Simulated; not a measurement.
# PrPb2Ag2Se4, a composed functional: a self-consistent calculation at fixed positions

Program: an electronic-structure code (development build), plane waves with its own PAW datasets. The cell is a known structure type with other elements put in, then strained and with its atoms displaced. It was generated, and needn't be a real material.

## Input

Lengths are in Å, energies in eV and positions fractional. Keys for the starting density, mixing and convergence are left out.

```yaml
crystal:
  lattice:
    - [-0.002359, 4.339274, 0.001185]
    - [7.449463, -2.173678, 0.017597]
    - [-1.56662, 2.168365, -7.761371]
  atoms:
    - { symbol: Pr, position: [0.918858, 0.978133, 0.976599] }
    - { symbol: Pb, position: [0.308783, 0.422939, 0.712405] }
    - { symbol: Pb, position: [0.672887, 0.558632, 0.28867] }
    - { symbol: Ag, position: [0.295809, 0.991339, 0.377379] }
    - { symbol: Ag, position: [0.734241, 0.996595, 0.650041] }
    - { symbol: Se, position: [0.106096, 0.807052, 0.635822] }
    - { symbol: Se, position: [0.886918, 0.210528, 0.364203] }
    - { symbol: Se, position: [0.717769, 0.236178, 0.922961] }
    - { symbol: Se, position: [0.340873, 0.761384, 0.056466] }
kpoints:
  mp_grid: { grid: [5, 3, 3], shift: [0.5, 0.0, 0.0] }
magnetization:
  spin_polarized: false
scf:
  occupations: { method: fermi_dirac }
  lower_state_search: "off"
hamiltonian:
  pseudopotentials: { kind: paw }
  xc: { exchange: { b88: 0.4, pbe: 0.6 }, correlation: pbe }
basis:
  ecutwfc: 420
```

## Result

- Free energy: -67886.4069 eV per cell, -7542.9341 eV per atom (its zero depends on the PAW datasets)
- Energy extrapolated to zero smearing: -67886.1252 eV per cell
- Valence electrons: 143
- k-points at the start of the run: 23
- Spin: not polarised

Electrons near each atom are the smooth valence density's integral over a sphere (radii in Å: Pr 1.40, Pb 1.40, Ag 1.40, Se 1.40). The spheres may overlap, only waves up to 11 Å⁻¹ are summed, and the values aren't ionic charges.

| Atom | Electrons |
|---|---|
| Pr 1 | 10.60 |
| Pb 2 | 11.79 |
| Pb 3 | 11.77 |
| Ag 4 | 18.03 |
| Ag 5 | 18.19 |
| Se 6 | 15.12 |
| Se 7 | 14.91 |
| Se 8 | 15.16 |
| Se 9 | 15.07 |

Long-wave Fourier components of the smooth valence density, as its integral over the cell times exp(-iG·r), in electrons:

| h k l | d, Å | Re | Im |
|---|---|---|---|
| 0 0 1 | 7.758 | -10.4 | 5.41 |
| 0 1 0 | 7.298 | 34.9 | 1.05 |
| 0 1 -1 | 5.942 | -11.1 | -3.41 |
| 0 1 1 | 4.853 | -10.8 | 6.59 |
| 1 -1 1 | 4.077 | -21.3 | 12.3 |
| 1 0 0 | 4.075 | 3.53 | 6.19 |
| 1 -1 0 | 3.963 | -18.1 | 7.57 |
| 1 0 1 | 3.960 | -12.4 | 11.2 |
| 0 0 2 | 3.879 | 0.03 | 5.23 |
| 0 1 -2 | 3.750 | -19.7 | 2.60 |
| 0 2 0 | 3.649 | 2.74 | 7.31 |
| 0 2 -1 | 3.590 | -2.10 | -2.45 |
| 1 0 -1 | 3.336 | -5.53 | 0.66 |
| 1 -1 2 | 3.335 | -4.91 | -4.97 |

This state isn't known to be the ground state.
